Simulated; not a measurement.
# Rb2Al2Si2O8, r2SCAN: a self-consistent calculation at fixed positions

Program: an electronic-structure code (development build), plane waves with its own PAW datasets. The cell is a known structure type with other elements put in, at an estimated volume. It was generated, and needn't be a real material.

## Input

Lengths are in Å, energies in eV and positions fractional. Keys for the starting density, mixing and convergence are left out.

```yaml
crystal:
  lattice:
    - [5.217058, 0.0, 0.0]
    - [-2.608529, 4.518108, 0.0]
    - [0.0, 0.0, 8.787422]
  atoms:
    - { symbol: Rb, position: [0.0, 0.0, 0.2435] }
    - { symbol: Rb, position: [0.0, 0.0, 0.7435] }
    - { symbol: Al, position: [0.33333, 0.66667, 0.0486] }
    - { symbol: Al, position: [0.66666, 0.33333, 0.5486] }
    - { symbol: Si, position: [0.33333, 0.66667, 0.43] }
    - { symbol: Si, position: [0.66666, 0.33333, 0.93] }
    - { symbol: O, position: [0.3831, 0.9864, 0.4895] }
    - { symbol: O, position: [0.3967, 0.3831, 0.9895] }
    - { symbol: O, position: [0.0136, 0.3967, 0.4895] }
    - { symbol: O, position: [0.6169, 0.0136, 0.9895] }
    - { symbol: O, position: [0.6033, 0.6169, 0.4895] }
    - { symbol: O, position: [0.9864, 0.6033, 0.9895] }
    - { symbol: O, position: [0.33333, 0.66667, 0.25] }
    - { symbol: O, position: [0.66666, 0.33333, 0.75] }
kpoints:
  mp_grid: { grid: [4, 4, 2], shift: [0.0, 0.0, 0.0] }
magnetization:
  spin_polarized: false
scf:
  occupations: { method: fermi_dirac }
  lower_state_search: "off"
hamiltonian:
  pseudopotentials: { kind: paw }
  xc: r2scan
total_charge: 1
basis:
  ecutwfc: 500
```

## Result

- Free energy: -13488.1351 eV per cell, -963.4382 eV per atom (its zero depends on the PAW datasets)
- Energy extrapolated to zero smearing: -13488.0360 eV per cell
- Valence electrons: 79
- k-points at the start of the run: 8
- Spin: not polarised

Electrons near each atom are the smooth valence density's integral over a sphere (radii in Å: Rb 1.40, Al 1.40, Si 1.40, O 0.95). The spheres may overlap, only waves up to 11 Å⁻¹ are summed, and the values aren't ionic charges.

| Atom | Electrons |
|---|---|
| Rb 1 | 7.47 |
| Rb 2 | 7.47 |
| Al 3 | 4.36 |
| Al 4 | 4.36 |
| Si 5 | 7.23 |
| Si 6 | 7.23 |
| O 7 | 5.88 |
| O 8 | 5.88 |
| O 9 | 5.88 |
| O 10 | 5.88 |
| O 11 | 5.88 |
| O 12 | 5.88 |
| O 13 | 5.91 |
| O 14 | 5.91 |

Long-wave Fourier components of the smooth valence density, as its integral over the cell times exp(-iG·r), in electrons:

| h k l | d, Å | Re | Im |
|---|---|---|---|
| 0 1 0 | 4.518 | -2.16 | 0.00 |
| 1 0 0 | 4.518 | -2.16 | 0.00 |
| 1 -1 0 | 4.518 | -2.16 | 0.00 |
| 0 0 2 | 4.394 | 13.6 | 4.85 |
| 0 1 1 | 4.018 | 10.9 | -2.55 |
| 0 1 -1 | 4.018 | -10.9 | -2.55 |
| 1 0 1 | 4.018 | -10.9 | 2.55 |
| 1 0 -1 | 4.018 | 10.9 | 2.55 |
| 1 -1 1 | 4.018 | 10.9 | -2.55 |
| 1 -1 -1 | 4.018 | -10.9 | -2.55 |
| 0 1 2 | 3.150 | -10.2 | -1.88 |
| 0 1 -2 | 3.150 | -10.2 | 1.88 |
| 1 0 2 | 3.150 | -10.2 | -1.88 |
| 1 0 -2 | 3.150 | -10.2 | 1.88 |

This state isn't known to be the ground state.
